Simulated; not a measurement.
# PGe, r2SCAN: a self-consistent calculation at fixed positions

Program: an electronic-structure code (development build), plane waves with its own PAW datasets. The cell is a known structure type with other elements put in, at an estimated volume, with no exact symmetry. It was generated, and needn't be a real material.

## Input

Lengths are in Å, energies in eV and positions fractional. Keys for the starting density, mixing and convergence are left out.

```yaml
crystal:
  lattice:
    - [0.01090436, 2.5960351, 2.56418248]
    - [2.55774949, 0.02157396, 2.55351288]
    - [2.57244878, 2.6000648, 0.00687367]
  atoms:
    - { symbol: P, position: [0.24931, 0.251849, 0.241409] }
    - { symbol: Ge, position: [0.987771, 0.032623, 0.970295] }
kpoints:
  mp_grid: { grid: [6, 6, 6], shift: [0.5, 0.0, 0.5] }
magnetization:
  spin_polarized: false
scf:
  occupations: { method: fermi_dirac, width: 0.0149 }
  lower_state_search: "off"
hamiltonian:
  pseudopotentials: { kind: paw }
  xc: r2scan
basis:
  ecutwfc: 500
```

## Result

- Free energy: -5060.6982 eV per cell, -2530.3491 eV per atom (its zero depends on the PAW datasets)
- Energy extrapolated to zero smearing: -5060.6977 eV per cell
- Valence electrons: 19
- k-points at the start of the run: 108
- Spin: not polarised

Electrons near each atom are the smooth valence density's integral over a sphere (radii in Å: P 1.39, Ge 1.40). The spheres may overlap, only waves up to 11 Å⁻¹ are summed, and the values aren't ionic charges.

| Atom | Electrons |
|---|---|
| P 1 | 5.17 |
| Ge 2 | 13.61 |

Long-wave Fourier components of the smooth valence density, as the integral over the cell of the density times exp(-iG·r), in electrons:

| h k l | d, Å | Re | Im |
|---|---|---|---|
| 1 1 1 | 2.979 | 9.53 | 2.33 |
| 0 0 1 | 2.969 | 9.53 | 0.03 |
| 1 0 0 | 2.963 | 9.57 | -1.01 |
| 0 1 0 | 2.946 | 9.34 | -3.66 |
| 1 0 1 | 2.587 | 7.32 | 2.24 |
| 0 1 1 | 2.560 | 7.60 | -0.22 |
| 1 1 0 | 2.555 | 7.53 | -1.12 |
| 1 1 2 | 1.829 | 6.67 | 1.65 |
| 2 1 1 | 1.824 | 6.80 | 0.92 |
| 0 1 -1 | 1.812 | 6.29 | -2.57 |
| 1 -1 0 | 1.811 | 6.53 | 1.87 |
| 1 0 -1 | 1.810 | 6.74 | -0.74 |
| 1 2 1 | 1.807 | 6.71 | -0.98 |
| 2 1 2 | 1.564 | 5.45 | 2.06 |

This state isn't known to be the ground state.
